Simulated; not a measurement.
# HoS2Rb, PBE +U: a self-consistent calculation at fixed positions

Program: an electronic-structure code (development build), plane waves with its own PAW datasets. The cell is a slab in vacuum. It was generated, and needn't be a real material.

## Input

Lengths are in Å, energies in eV and positions fractional. Keys for the starting density, mixing and convergence are left out.

```yaml
crystal:
  lattice:
    - [3.90024, 0.0, 0.0]
    - [-2.098182, 7.646297, 0.0]
    - [0.0, 0.0, 10.495552]
  atoms:
    - { symbol: Ho, position: [0.527667, 0.486116, 0.042613] }
    - { symbol: S, position: [0.676015, 0.622758, 0.272267] }
    - { symbol: S, position: [0.993065, 0.259979, 0.118045] }
    - { symbol: Rb, position: [0.329313, 0.970948, 0.215602] }
  symmetry: { detect: false, time_reversal: true }
kpoints:
  mp_grid: { grid: [5, 3, 1], shift: [0.0, 0.5, 0.0] }
magnetization:
  spin_polarized: true
scf:
  occupations: { method: cold, width: 0.0117 }
  lower_state_search: "off"
hamiltonian:
  pseudopotentials: { kind: paw }
  xc: pbe
  hubbard:
    projectors: all-electron-ortho-atomic
    sites: [{ species: Ho, l: f, u_eff: 4.63 }]
basis:
  ecutwfc: 420
```

## Result

- Free energy: -16393.0228 eV per cell, -4098.2557 eV per atom (its zero depends on the PAW datasets)
- Energy extrapolated to zero smearing: -16393.0225 eV per cell
- Valence electrons: 42
- k-points at the start of the run: 8
- Spin: collinear
- Total spin moment of the cell: about 3.6 μB

Electrons near each atom are the smooth valence density's integral over a sphere (radii in Å: Ho 1.40, S 1.32, Rb 1.40). The spheres may overlap, only waves up to 11 Å⁻¹ are summed, and the values aren't ionic charges. The spin moments are the program's own, from other spheres that don't overlap.

| Atom | Electrons | Spin moment, μB |
|---|---|---|
| Ho 1 | 18.87 | 3.66 |
| S 2 | 5.12 | -0.10 |
| S 3 | 5.31 | -0.02 |
| Rb 4 | 7.47 | 0.00 |

Eigenvalues of the Hubbard occupation matrices (spin up; spin down):

- Ho 1 4f: 1.00 1.00 1.00 1.00 1.00 1.00 1.00; 0.00 0.01 0.01 0.34 1.00 1.00 1.00

Long-wave Fourier components of the smooth valence density, as its integral over the cell times exp(-iG·r), in electrons:

| h k l | d, Å | Re | Im |
|---|---|---|---|
| 0 0 1 | 10.496 | 24.3 | -23.1 |
| 0 1 0 | 7.646 | -15.8 | -2.03 |
| 0 1 1 | 6.180 | -14.6 | -3.70 |
| 0 1 -1 | 6.180 | -16.6 | -7.78 |
| 0 0 2 | 5.248 | 4.81 | -15.4 |
| 0 1 2 | 4.327 | -21.6 | -0.14 |
| 0 1 -2 | 4.327 | -11.3 | -11.0 |
| 0 2 0 | 3.823 | 16.5 | 1.47 |
| 1 -1 0 | 3.796 | 14.7 | -5.58 |
| 1 0 0 | 3.761 | -15.5 | 1.44 |
| 0 2 1 | 3.592 | 12.1 | -2.60 |
| 0 2 -1 | 3.592 | 13.3 | 9.96 |
| 1 -1 1 | 3.570 | 8.94 | -5.57 |
| 1 -1 -1 | 3.570 | 16.3 | 1.87 |

This state isn't known to be the ground state. An open f shell has many self-consistent states, and a run often ends in a higher one.
